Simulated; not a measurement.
# ReRh2O6Ca, a composed functional: a self-consistent calculation at fixed positions

Program: an electronic-structure code (development build), plane waves with its own PAW datasets. The cell is a known structure type with other elements put in, at an estimated volume. It was generated, and needn't be a real material.

## Input

Lengths are in Å, energies in eV and positions fractional. Keys for the starting density, mixing and convergence are left out.

```yaml
crystal:
  lattice:
    - [0.0, 5.27936966, 0.0]
    - [5.27936966, 0.0, 0.0]
    - [2.63968483, 2.63968483, -3.74948872]
  atoms:
    - { symbol: Re, position: [0.0, 0.0, 0.0] }
    - { symbol: Rh, position: [0.75, 0.25, 0.5] }
    - { symbol: Rh, position: [0.25, 0.75, 0.5] }
    - { symbol: O, position: [0.257, 0.212, 0.0] }
    - { symbol: O, position: [0.212, 0.743, 0.0] }
    - { symbol: O, position: [0.743, 0.788, 0.0] }
    - { symbol: O, position: [0.788, 0.257, 0.0] }
    - { symbol: O, position: [0.231, 0.231, 0.538] }
    - { symbol: O, position: [0.769, 0.769, 0.462] }
    - { symbol: Ca, position: [0.5, 0.5, 0.0] }
kpoints:
  mp_grid: { grid: [4, 4, 5], shift: [0.0, 0.0, 0.0] }
magnetization:
  spin_polarized: false
scf:
  occupations: { method: fermi_dirac }
  lower_state_search: "off"
hamiltonian:
  pseudopotentials: { kind: paw }
  xc: { exchange: r2scan, correlation: pbe }
total_charge: -2
basis:
  ecutwfc: 500
```

## Result

- Free energy: -28902.1255 eV per cell, -2890.2125 eV per atom (its zero depends on the PAW datasets)
- Energy extrapolated to zero smearing: -28901.9218 eV per cell
- Valence electrons: 97
- k-points at the start of the run: 42
- Spin: not polarised

Electrons near each atom are the smooth valence density's integral over a sphere (radii in Å: Re 1.40, Rh 1.40, O 0.95, Ca 1.40). The spheres may overlap, only waves up to 11 Å⁻¹ are summed, and the values aren't ionic charges.

| Atom | Electrons |
|---|---|
| Re 1 | 17.26 |
| Rh 2 | 16.06 |
| Rh 3 | 16.06 |
| O 4 | 6.01 |
| O 5 | 6.01 |
| O 6 | 6.01 |
| O 7 | 6.01 |
| O 8 | 6.03 |
| O 9 | 6.03 |
| Ca 10 | 10.09 |

Long-wave Fourier components of the smooth valence density, as its integral over the cell times exp(-iG·r), in electrons:

| h k l | d, Å | Re | Im |
|---|---|---|---|
| 0 1 0 | 4.317 | 6.57 | 0.00 |
| 0 1 1 | 4.317 | 6.58 | 0.00 |
| 1 0 0 | 4.317 | 6.57 | 0.00 |
| 1 0 1 | 4.317 | 6.58 | 0.00 |
| 0 0 1 | 3.749 | 1.77 | 0.00 |
| 1 1 1 | 3.733 | 1.27 | 0.00 |
| 1 -1 0 | 3.733 | 1.27 | 0.00 |
| 1 1 0 | 2.646 | 23.3 | 0.00 |
| 1 1 2 | 2.646 | 23.3 | 0.00 |
| 1 -1 1 | 2.646 | 23.3 | 0.00 |
| 1 -1 -1 | 2.646 | 23.3 | 0.00 |
| 0 2 1 | 2.640 | 24.1 | 0.00 |
| 2 0 1 | 2.640 | 24.1 | 0.00 |
| 0 1 2 | 2.259 | 0.20 | 0.00 |

This state isn't known to be the ground state.
